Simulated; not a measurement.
# RuCs2Br6, PBE +U: a self-consistent calculation at fixed positions

Program: an electronic-structure code (development build), plane waves with its own PAW datasets. The cell is a known structure type with other elements put in, at an estimated volume. It was generated, and needn't be a real material.

## Input

Lengths are in Å, energies in eV and positions fractional. Keys for the starting density, mixing and convergence are left out.

```yaml
crystal:
  lattice:
    - [0.0, 5.59957903, 5.59957903]
    - [5.59957903, 0.0, 5.59957903]
    - [5.59957903, 5.59957903, 0.0]
  atoms:
    - { symbol: Ru, position: [0.0, 0.0, 0.0], spin: 4.0 }
    - { symbol: Cs, position: [0.25, 0.25, 0.25] }
    - { symbol: Cs, position: [0.75, 0.75, 0.75] }
    - { symbol: Br, position: [0.782201658, 0.217798342, 0.217798342] }
    - { symbol: Br, position: [0.217798342, 0.782201658, 0.782201658] }
    - { symbol: Br, position: [0.217798342, 0.782201658, 0.217798342] }
    - { symbol: Br, position: [0.782201658, 0.217798342, 0.782201658] }
    - { symbol: Br, position: [0.217798342, 0.217798342, 0.782201658] }
    - { symbol: Br, position: [0.782201658, 0.782201658, 0.217798342] }
kpoints:
  mp_grid: { grid: [3, 3, 3], shift: [0.0, 0.0, 0.0] }
magnetization:
  spin_polarized: true
scf:
  occupations: { method: fermi_dirac, width: 0.0138 }
hamiltonian:
  pseudopotentials: { kind: paw }
  xc: pbe
  hubbard:
    projectors: all-electron-ortho-atomic
    sites: [{ species: Ru, l: d, u_eff: 1.12 }]
basis:
  ecutwfc: 420
```

## Result

- Free energy: -33927.4120 eV per cell, -3769.7124 eV per atom (its zero depends on the PAW datasets)
- Energy extrapolated to zero smearing: -33927.4120 eV per cell
- Valence electrons: 76
- k-points at the start of the run: 14 (the crystal's symmetry wasn't imposed)
- Spin: collinear
- Total spin moment of the cell: about 2.0 μB

Electrons near each atom are the smooth valence density's integral over a sphere (radii in Å: Ru 1.40, Cs 1.40, Br 1.40). The spheres may overlap, only waves up to 11 Å⁻¹ are summed, and the values aren't ionic charges. The spin moments are the program's own, from other spheres that don't overlap.

| Atom | Electrons | Spin moment, μB |
|---|---|---|
| Ru 1 | 15.17 | 1.32 |
| Cs 2 | 6.67 | 0.01 |
| Cs 3 | 6.67 | 0.01 |
| Br 4 | 6.12 | 0.04 |
| Br 5 | 6.12 | 0.04 |
| Br 6 | 6.12 | 0.04 |
| Br 7 | 6.12 | 0.04 |
| Br 8 | 6.12 | 0.04 |
| Br 9 | 6.12 | 0.04 |

Eigenvalues of the Hubbard occupation matrices (spin up; spin down):

- Ru 1 4d: 0.58 0.58 0.99 0.99 0.99; 0.32 0.32 0.53 0.53 0.98

Long-wave Fourier components of the smooth valence density, as its integral over the cell times exp(-iG·r), in electrons:

| h k l | d, Å | Re | Im |
|---|---|---|---|
| 0 0 1 | 6.466 | 21.1 | 0.00 |
| 0 1 0 | 6.466 | 21.1 | 0.00 |
| 1 0 0 | 6.466 | 21.1 | 0.00 |
| 1 1 1 | 6.466 | 21.1 | 0.00 |
| 0 1 1 | 5.600 | 12.8 | 0.00 |
| 1 0 1 | 5.600 | 12.8 | 0.00 |
| 1 1 0 | 5.600 | 12.8 | 0.00 |
| 0 1 -1 | 3.959 | 13.5 | 0.00 |
| 1 0 -1 | 3.959 | 13.6 | 0.00 |
| 1 1 2 | 3.959 | 13.6 | 0.00 |
| 1 2 1 | 3.959 | 13.5 | 0.00 |
| 1 -1 0 | 3.959 | 13.5 | 0.00 |
| 2 1 1 | 3.959 | 13.6 | 0.00 |
| 0 1 2 | 3.377 | 9.27 | 0.00 |

This state isn't known to be the ground state.
